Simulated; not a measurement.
# As2O6Ba6Si2, r2SCAN: a self-consistent calculation at fixed positions

Program: an electronic-structure code (development build), plane waves with its own PAW datasets. The cell is a known structure type with other elements put in, at an estimated volume. It was generated, and needn't be a real material.

## Input

Lengths are in Å, energies in eV and positions fractional. Keys for the starting density, mixing and convergence are left out.

```yaml
crystal:
  lattice:
    - [5.564295, 0.0, 0.0]
    - [-2.782147, 4.818822, 0.0]
    - [0.0, 0.0, 13.695332]
  atoms:
    - { symbol: As, position: [0.0, 0.0, 0.0] }
    - { symbol: As, position: [0.0, 0.0, 0.5] }
    - { symbol: O, position: [0.5225, 0.045, 0.25] }
    - { symbol: O, position: [0.4775, 0.5225, 0.75] }
    - { symbol: O, position: [0.955, 0.4775, 0.25] }
    - { symbol: O, position: [0.4775, 0.955, 0.75] }
    - { symbol: O, position: [0.5225, 0.4775, 0.25] }
    - { symbol: O, position: [0.045, 0.5225, 0.75] }
    - { symbol: Ba, position: [0.33333, 0.66667, 0.09945] }
    - { symbol: Ba, position: [0.66666, 0.33333, 0.59945] }
    - { symbol: Ba, position: [0.33333, 0.66667, 0.40055] }
    - { symbol: Ba, position: [0.66667, 0.33334, 0.90055] }
    - { symbol: Si, position: [0.33333, 0.66667, 0.75] }
    - { symbol: Si, position: [0.66666, 0.33333, 0.25] }
    - { symbol: Ba, position: [0.0, 0.0, 0.25] }
    - { symbol: Ba, position: [0.0, 0.0, 0.75] }
kpoints:
  mp_grid: { grid: [4, 4, 2], shift: [0.0, 0.0, 0.5] }
magnetization:
  spin_polarized: false
scf:
  occupations: { method: cold, width: 0.0884 }
  lower_state_search: "off"
hamiltonian:
  pseudopotentials: { kind: paw }
  xc: r2scan
basis:
  ecutwfc: 500
```

## Result

- Free energy: -50219.0405 eV per cell, -3138.6900 eV per atom (its zero depends on the PAW datasets)
- Energy extrapolated to zero smearing: -50219.0358 eV per cell
- Valence electrons: 134
- k-points at the start of the run: 4
- Spin: not polarised

Electrons near each atom are the smooth valence density's integral over a sphere (radii in Å: As 1.40, O 0.95, Ba 1.40, Si 1.40). The spheres may overlap, only waves up to 11 Å⁻¹ are summed, and the values aren't ionic charges.

| Atom | Electrons |
|---|---|
| As 1 | 14.02 |
| As 2 | 14.02 |
| O 3 | 6.06 |
| O 4 | 6.06 |
| O 5 | 6.06 |
| O 6 | 6.06 |
| O 7 | 6.06 |
| O 8 | 6.06 |
| Ba 9 | 7.37 |
| Ba 10 | 7.37 |
| Ba 11 | 7.37 |
| Ba 12 | 7.37 |
| Si 13 | 10.21 |
| Si 14 | 10.21 |
| Ba 15 | 7.42 |
| Ba 16 | 7.42 |

Long-wave Fourier components of the smooth valence density, as its integral over the cell times exp(-iG·r), in electrons:

| h k l | d, Å | Re | Im |
|---|---|---|---|
| 0 0 2 | 6.848 | -18.2 | 0.00 |
| 1 -1 0 | 4.819 | 12.4 | 0.00 |
| 0 1 0 | 4.819 | 12.4 | 0.00 |
| 1 0 0 | 4.819 | 12.4 | 0.00 |
| 0 1 1 | 4.546 | 2.22 | 0.00 |
| 0 1 -1 | 4.546 | -2.22 | 0.00 |
| 1 0 1 | 4.546 | -2.22 | 0.00 |
| 1 0 -1 | 4.546 | 2.22 | 0.00 |
| 1 -1 1 | 4.546 | 2.22 | 0.00 |
| 1 -1 -1 | 4.546 | -2.22 | 0.00 |
| 1 -1 2 | 3.941 | 22.8 | 0.00 |
| 1 -1 -2 | 3.941 | 22.8 | 0.00 |
| 0 1 2 | 3.941 | 22.8 | 0.00 |
| 0 1 -2 | 3.941 | 22.8 | 0.00 |

This state isn't known to be the ground state.
